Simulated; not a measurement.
# P10Ag3As, r2SCAN: a self-consistent calculation at fixed positions

Program: an electronic-structure code (development build), plane waves with its own PAW datasets. The cell is a crystal's, with a point defect. It was generated, and needn't be a real material.

## Input

Lengths are in Å, energies in eV and positions fractional. Keys for the starting density, mixing and convergence are left out.

```yaml
crystal:
  lattice:
    - [6.457888, 3.765892, -0.25121]
    - [6.383468, -3.637847, -0.088135]
    - [3.301921, 0.156436, -5.791602]
  atoms:
    - { symbol: P, position: [0.680955, 0.216056, 0.542868] }
    - { symbol: P, position: [0.242326, 0.763656, 0.513217] }
    - { symbol: P, position: [0.387567, 0.951234, 0.282953] }
    - { symbol: P, position: [0.959484, 0.416964, 0.251599] }
    - { symbol: Ag, position: [0.750963, 0.697461, 0.028473] }
    - { symbol: P, position: [0.191308, 0.190565, 0.024822] }
    - { symbol: As, position: [0.63737, 0.19552, 0.268217] }
    - { symbol: P, position: [0.174536, 0.656191, 0.281391] }
    - { symbol: Ag, position: [0.428409, 0.363577, 0.846551] }
    - { symbol: Ag, position: [0.02346, 0.010118, 0.00068] }
    - { symbol: P, position: [0.376084, 0.107941, 0.534479] }
    - { symbol: P, position: [0.082001, 0.39648, 0.512756] }
    - { symbol: P, position: [0.506058, 0.519946, 0.029648] }
    - { symbol: P, position: [0.899965, 0.924891, 0.708575] }
kpoints:
  mp_grid: { grid: [3, 3, 3], shift: [0.5, 0.0, 0.0] }
magnetization:
  spin_polarized: false
scf:
  occupations: { method: gaussian, width: 0.0363 }
  lower_state_search: "off"
hamiltonian:
  pseudopotentials: { kind: paw }
  xc: r2scan
total_charge: 2
basis:
  ecutwfc: 500
```

## Result

- Free energy: -35281.3335 eV per cell, -2520.0952 eV per atom (its zero depends on the PAW datasets)
- Energy extrapolated to zero smearing: -35281.3326 eV per cell
- Valence electrons: 120
- k-points at the start of the run: 14
- Spin: not polarised

Electrons near each atom are the smooth valence density's integral over a sphere (radii in Å: P 1.39, Ag 1.40, As 1.40). The spheres may overlap, only waves up to 11 Å⁻¹ are summed, and the values aren't ionic charges.

| Atom | Electrons |
|---|---|
| P 1 | 4.99 |
| P 2 | 5.04 |
| P 3 | 5.00 |
| P 4 | 4.67 |
| Ag 5 | 18.23 |
| P 6 | 4.81 |
| As 7 | 14.74 |
| P 8 | 4.82 |
| Ag 9 | 18.34 |
| Ag 10 | 18.08 |
| P 11 | 4.82 |
| P 12 | 4.83 |
| P 13 | 4.62 |
| P 14 | 4.78 |

Long-wave Fourier components of the smooth valence density, as its integral over the cell times exp(-iG·r), in electrons:

| h k l | d, Å | Re | Im |
|---|---|---|---|
| 0 1 0 | 6.150 | 5.10 | -13.9 |
| 1 0 0 | 6.123 | -4.67 | 6.28 |
| 0 0 1 | 5.698 | 31.5 | -8.55 |
| 1 1 1 | 5.694 | -5.82 | -1.83 |
| 1 1 0 | 5.494 | 10.4 | 17.4 |
| 1 0 1 | 5.071 | 18.3 | 6.73 |
| 0 1 1 | 4.837 | 2.71 | 1.84 |
| 0 1 -1 | 3.734 | -0.75 | 14.2 |
| 2 1 1 | 3.719 | 23.1 | -15.6 |
| 1 -1 0 | 3.699 | 24.7 | -16.1 |
| 1 2 1 | 3.635 | 23.0 | -26.4 |
| 1 0 -1 | 3.626 | -4.95 | 12.0 |
| 1 1 2 | 3.330 | -19.3 | -13.8 |
| 1 2 0 | 3.288 | 34.8 | -20.7 |

This state isn't known to be the ground state.
